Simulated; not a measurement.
# ScV2O8K3, a composed functional: a self-consistent calculation at fixed positions

Program: an electronic-structure code (development build), plane waves with its own PAW datasets. The cell is strained, with displaced atoms. It was generated, and needn't be a real material.

## Input

Lengths are in Å, energies in eV and positions fractional. Keys for the starting density, mixing and convergence are left out.

```yaml
crystal:
  lattice:
    - [5.66594324, -0.03541906, 0.03441357]
    - [-2.86364545, 4.94663363, 0.00401567]
    - [0.04462814, 0.03177926, 7.38704019]
  atoms:
    - { symbol: Sc, position: [0.00648042, 0.00310033, 0.49724156], spin: 0.0 }
    - { symbol: V, position: [0.66329363, 0.33451711, 0.74000512], spin: 2.0 }
    - { symbol: V, position: [0.33429042, 0.66833241, 0.25808781], spin: 2.0 }
    - { symbol: O, position: [0.67600189, 0.34363176, 0.9654408], spin: 0.0 }
    - { symbol: O, position: [0.33623775, 0.67701838, 0.03742288], spin: 0.0 }
    - { symbol: O, position: [0.33583929, 0.17320201, 0.67490272], spin: 0.0 }
    - { symbol: O, position: [0.82099492, 0.16025089, 0.66472454], spin: 0.0 }
    - { symbol: O, position: [0.83589869, 0.65496249, 0.66143571], spin: 0.0 }
    - { symbol: O, position: [0.16771896, 0.3490748, 0.32806778], spin: 0.0 }
    - { symbol: O, position: [0.17234557, 0.82752047, 0.33135232], spin: 0.0 }
    - { symbol: O, position: [0.66701484, 0.83275641, 0.32713892], spin: 0.0 }
    - { symbol: K, position: [0.67126846, 0.33245463, 0.3056208], spin: 0.0 }
    - { symbol: K, position: [0.33256425, 0.6654276, 0.68759127], spin: 0.0 }
    - { symbol: K, position: [0.99461997, 0.00406305, 0.00274206], spin: 0.0 }
kpoints:
  mp_grid: { grid: [4, 4, 3], shift: [0.0, 0.0, 0.0] }
magnetization:
  spin_polarized: true
scf:
  occupations: { method: fermi_dirac }
hamiltonian:
  pseudopotentials: { kind: paw }
  xc: { exchange: { b88: 0.19, rpw86: 0.81 }, correlation: pbesol }
basis:
  ecutwfc: 420
```

## Result

- Free energy: -17301.6488 eV per cell, -1235.8321 eV per atom (its zero depends on the PAW datasets)
- Energy extrapolated to zero smearing: -17301.6488 eV per cell
- Valence electrons: 112
- k-points at the start of the run: 26
- Spin: collinear, with every site's spin moment under 0.01 μB

Electrons near each atom are the smooth valence density's integral over a sphere (radii in Å: Sc 1.40, V 1.40, O 0.95, K 1.40). The spheres may overlap, only waves up to 11 Å⁻¹ are summed, and the values aren't ionic charges.

| Atom | Electrons |
|---|---|
| Sc 1 | 10.02 |
| V 2 | 15.21 |
| V 3 | 15.56 |
| O 4 | 5.69 |
| O 5 | 5.73 |
| O 6 | 5.79 |
| O 7 | 5.75 |
| O 8 | 5.79 |
| O 9 | 5.82 |
| O 10 | 5.81 |
| O 11 | 5.77 |
| K 12 | 7.90 |
| K 13 | 7.90 |
| K 14 | 7.81 |

Long-wave Fourier components of the smooth valence density, as its integral over the cell times exp(-iG·r), in electrons:

| h k l | d, Å | Re | Im |
|---|---|---|---|
| 0 0 1 | 7.386 | -14.4 | -0.77 |
| 1 -1 0 | 4.939 | -3.53 | 0.24 |
| 0 1 0 | 4.928 | -3.05 | 0.28 |
| 1 0 0 | 4.885 | -2.50 | 0.22 |
| 1 -1 1 | 4.117 | 11.9 | 0.84 |
| 0 1 1 | 4.116 | 11.7 | -0.28 |
| 1 0 1 | 4.103 | -22.5 | -0.22 |
| 1 -1 -1 | 4.094 | -23.1 | -0.31 |
| 0 1 -1 | 4.083 | -22.9 | 0.06 |
| 1 0 -1 | 4.047 | 10.2 | 0.95 |
| 0 0 2 | 3.693 | -20.8 | -1.08 |
| 0 1 2 | 2.968 | 17.5 | 0.53 |
| 1 0 2 | 2.967 | 17.0 | 1.06 |
| 1 -1 2 | 2.967 | 17.3 | 0.09 |

This state isn't known to be the ground state.
